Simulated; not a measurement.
# Tm2C2, PBE +U: a self-consistent calculation at fixed positions

Program: an electronic-structure code (development build), plane waves with its own PAW datasets. The cell is a known structure type with other elements put in, then strained and with its atoms displaced. It was generated, and needn't be a real material.

## Input

Lengths are in Å, energies in eV and positions fractional. Keys for the starting density, mixing and convergence are left out.

```yaml
crystal:
  lattice:
    - [1.596906, 2.767548, 0.00943]
    - [-1.583109, 2.759583, 0.018265]
    - [-0.017281, 0.031275, 6.310966]
  atoms:
    - { symbol: Tm, position: [0.967875, 0.070396, 0.98896], spin: 2.0 }
    - { symbol: Tm, position: [0.061922, 0.956615, 0.510115], spin: -2.0 }
    - { symbol: C, position: [0.303634, 0.317891, 0.250594] }
    - { symbol: C, position: [0.693366, 0.617199, 0.737831] }
kpoints:
  mp_grid: { grid: [6, 6, 3], shift: [0.0, 0.0, 0.0] }
magnetization:
  spin_polarized: true
scf:
  occupations: { method: cold, width: 0.2206 }
hamiltonian:
  pseudopotentials: { kind: paw }
  xc: pbe
  hubbard:
    sites: [{ species: Tm, l: f, u_eff: 6.61 }]
    projectors: all-electron-ortho-atomic
basis:
  ecutwfc: 420
```

## Result

- Free energy: -26320.3040 eV per cell, -6580.0760 eV per atom (its zero depends on the PAW datasets)
- Energy extrapolated to zero smearing: -26320.3029 eV per cell
- Valence electrons: 54
- k-points at the start of the run: 56
- Spin: collinear
- Total spin moment of the cell: about -0.2 μB

Electrons near each atom are the smooth valence density's integral over a sphere (radii in Å: Tm 1.40, C 1.06). The spheres may overlap, only waves up to 11 Å⁻¹ are summed, and the values aren't ionic charges. The spin moments are the program's own, from other spheres that don't overlap.

| Atom | Electrons | Spin moment, μB |
|---|---|---|
| Tm 1 | 21.19 | 1.96 |
| Tm 2 | 21.24 | -1.99 |
| C 3 | 3.62 | -0.01 |
| C 4 | 3.83 | -0.10 |

Long-wave Fourier components of the smooth valence density, as its integral over the cell times exp(-iG·r), in electrons:

| h k l | d, Å | Re | Im |
|---|---|---|---|
| 0 0 1 | 6.311 | -0.31 | 2.76 |
| 0 0 2 | 3.155 | 26.8 | -0.20 |
| 1 1 0 | 2.763 | 26.7 | -5.87 |
| 1 0 0 | 2.762 | 26.8 | -2.63 |
| 0 1 0 | 2.750 | 25.1 | -2.88 |
| 1 1 1 | 2.541 | 3.24 | 0.94 |
| 1 0 1 | 2.531 | -2.73 | 9.64 |
| 1 0 -1 | 2.530 | 4.33 | 6.22 |
| 0 1 1 | 2.530 | -3.56 | -8.75 |
| 1 1 -1 | 2.522 | -3.71 | -4.03 |
| 0 1 -1 | 2.512 | 2.13 | -10.8 |
| 0 0 3 | 2.104 | 0.26 | 4.70 |
| 1 1 2 | 2.089 | 24.6 | -3.59 |
| 0 1 2 | 2.083 | 24.7 | -1.38 |

This state isn't known to be the ground state. An open f shell has many self-consistent states, and a run often ends in a higher one.
